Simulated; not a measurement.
# Se2C2Gd2, LDA: a self-consistent calculation at fixed positions

Program: an electronic-structure code (development build), plane waves with its own PAW datasets. The cell is a known structure type with other elements put in, then strained and with its atoms displaced. It was generated, and needn't be a real material.

## Input

Lengths are in Å, energies in eV and positions fractional. Keys for the starting density, mixing and convergence are left out.

```yaml
crystal:
  lattice:
    - [3.878158, 0.041244, -0.056705]
    - [0.041244, 3.745278, -0.051987]
    - [-0.101469, -0.093026, 6.825116]
  atoms:
    - { symbol: Se, position: [0.247886, 0.320718, 0.647614] }
    - { symbol: Se, position: [0.785938, 0.778363, 0.392337] }
    - { symbol: C, position: [0.775036, 0.270846, 0.992789] }
    - { symbol: C, position: [0.298288, 0.76417, 0.982468] }
    - { symbol: Gd, position: [0.255232, 0.199948, 0.195637], spin: 7, spin_axis: [-0.28986, -0.87357, 0.39097] }
    - { symbol: Gd, position: [0.770324, 0.690737, 0.765235], spin: 7, spin_axis: [-0.7939, -0.468, 0.3882] }
kpoints:
  mp_grid: { grid: [5, 5, 3], shift: [0.0, 0.0, 0.0] }
magnetization:
  noncollinear: true
  spin_orbit: false
scf:
  occupations: { method: fermi_dirac }
hamiltonian:
  pseudopotentials: { kind: paw }
  xc: lda
basis:
  ecutwfc: 420
```

## Result

- Free energy: -29504.1984 eV per cell, -4917.3664 eV per atom (its zero depends on the PAW datasets)
- Energy extrapolated to zero smearing: -29504.1251 eV per cell
- Valence electrons: 76
- k-points at the start of the run: 38
- Spin: spinor wavefunctions
- Total spin moment of the cell: about (-7.4, -9.2, 5.3) μB

Electrons near each atom are the smooth valence density's integral over a sphere (radii in Å: Se 1.40, C 1.06, Gd 1.40). The spheres may overlap, only waves up to 11 Å⁻¹ are summed, and the values aren't ionic charges. The spin moments are the program's own, under a smooth weight round each atom that overlaps its neighbours', so an atom can show some of a neighbour's spin and they needn't add up to the total.

| Atom | Electrons | Spin moment (x, y, z), μB |
|---|---|---|
| Se 1 | 15.23 | 0.03, 0.03, -0.02 |
| Se 2 | 15.14 | 0.03, 0.04, -0.02 |
| C 3 | 3.46 | 0.05, 0.06, -0.04 |
| C 4 | 3.47 | 0.01, 0.01, -0.01 |
| Gd 5 | 16.06 | -3.52, -4.76, 2.68 |
| Gd 6 | 16.35 | -3.86, -4.42, 2.65 |

Long-wave Fourier components of the smooth valence density, as its integral over the cell times exp(-iG·r), in electrons:

| h k l | d, Å | Re | Im |
|---|---|---|---|
| 0 0 1 | 6.821 | -6.22 | 3.97 |
| 1 0 0 | 3.876 | 3.78 | -0.21 |
| 0 1 0 | 3.744 | -3.92 | 0.86 |
| 1 0 -1 | 3.413 | 3.13 | -4.81 |
| 0 0 2 | 3.410 | -16.0 | -4.15 |
| 1 0 1 | 3.329 | -7.88 | -4.29 |
| 0 1 -1 | 3.320 | 7.42 | 7.49 |
| 0 1 1 | 3.245 | -3.12 | -17.7 |
| 1 1 0 | 2.722 | -33.2 | 1.88 |
| 1 -1 0 | 2.665 | 32.0 | -3.25 |
| 1 0 -2 | 2.598 | 25.3 | 0.82 |
| 1 1 -1 | 2.563 | 13.0 | -6.00 |
| 0 1 -2 | 2.556 | 27.5 | -0.41 |
| 1 0 2 | 2.524 | -26.1 | 5.33 |

This state isn't known to be the ground state.
